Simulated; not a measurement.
# Cr2As2, PBE: a self-consistent calculation at fixed positions

Program: an electronic-structure code (development build), plane waves with its own PAW datasets. The cell is a known structure type with other elements put in, at an estimated volume. It was generated, and needn't be a real material.

## Input

Lengths are in Å, energies in eV and positions fractional. Keys for the starting density, mixing and convergence are left out.

```yaml
crystal:
  lattice:
    - [1.893127, 3.27899, 0.0]
    - [-1.893127, 3.27899, 0.0]
    - [0.0, 0.0, 5.01393]
  atoms:
    - { symbol: Cr, position: [0.0, 0.0, 0.0], spin: 3, spin_axis: [-0.49307, -0.76024, 0.42299] }
    - { symbol: Cr, position: [0.0, 0.0, 0.5], spin: 3, spin_axis: [0.90799, 0.35568, -0.22146] }
    - { symbol: As, position: [0.33333, 0.33334, 0.25] }
    - { symbol: As, position: [0.66666, 0.66667, 0.75] }
kpoints:
  mp_grid: { grid: [6, 6, 4], shift: [0.0, 0.0, 0.5] }
magnetization:
  noncollinear: true
  spin_orbit: false
scf:
  occupations: { method: fermi_dirac }
hamiltonian:
  pseudopotentials: { kind: paw }
  xc: pbe
basis:
  ecutwfc: 420
```

## Result

- Free energy: -16468.4676 eV per cell, -4117.1169 eV per atom (its zero depends on the PAW datasets)
- Energy extrapolated to zero smearing: -16468.4439 eV per cell
- Valence electrons: 58
- k-points at the start of the run: 14
- Spin: spinor wavefunctions
- Total spin moment of the cell: about (0.0, 0.0, 0.0) μB

Electrons near each atom are the smooth valence density's integral over a sphere (radii in Å: Cr 1.40, As 1.40). The spheres may overlap, only waves up to 11 Å⁻¹ are summed, and the values aren't ionic charges. The spin moments are the program's own, under a smooth weight round each atom that overlaps its neighbours', so an atom can show some of a neighbour's spin and they needn't add up to the total.

| Atom | Electrons | Spin moment (x, y, z), μB |
|---|---|---|
| Cr 1 | 13.68 | -1.53, -1.22, 0.70 |
| Cr 2 | 13.68 | 1.53, 1.22, -0.70 |
| As 3 | 14.36 | 0.00, 0.00, 0.00 |
| As 4 | 14.36 | 0.00, 0.00, 0.00 |

Long-wave Fourier components of the smooth valence density, as the integral over the cell of the density times exp(-iG·r), in electrons:

| h k l | d, Å | Re | Im |
|---|---|---|---|
| 1 0 0 | 3.279 | 9.25 | 0.00 |
| 0 1 0 | 3.279 | 9.25 | 0.00 |
| 1 1 0 | 3.279 | 9.25 | 0.00 |
| 1 0 1 | 2.744 | -16.3 | 0.00 |
| 1 0 -1 | 2.744 | 16.3 | 0.00 |
| 0 1 1 | 2.744 | -16.3 | 0.00 |
| 0 1 -1 | 2.744 | 16.3 | 0.00 |
| 1 1 1 | 2.744 | 16.3 | 0.00 |
| 1 1 -1 | 2.744 | -16.3 | 0.00 |
| 0 0 2 | 2.507 | -1.33 | 0.00 |
| 0 1 2 | 1.992 | 20.2 | 0.00 |
| 0 1 -2 | 1.992 | 20.2 | 0.00 |
| 1 0 2 | 1.992 | 20.2 | 0.00 |
| 1 0 -2 | 1.992 | 20.2 | 0.00 |

This state isn't known to be the ground state.
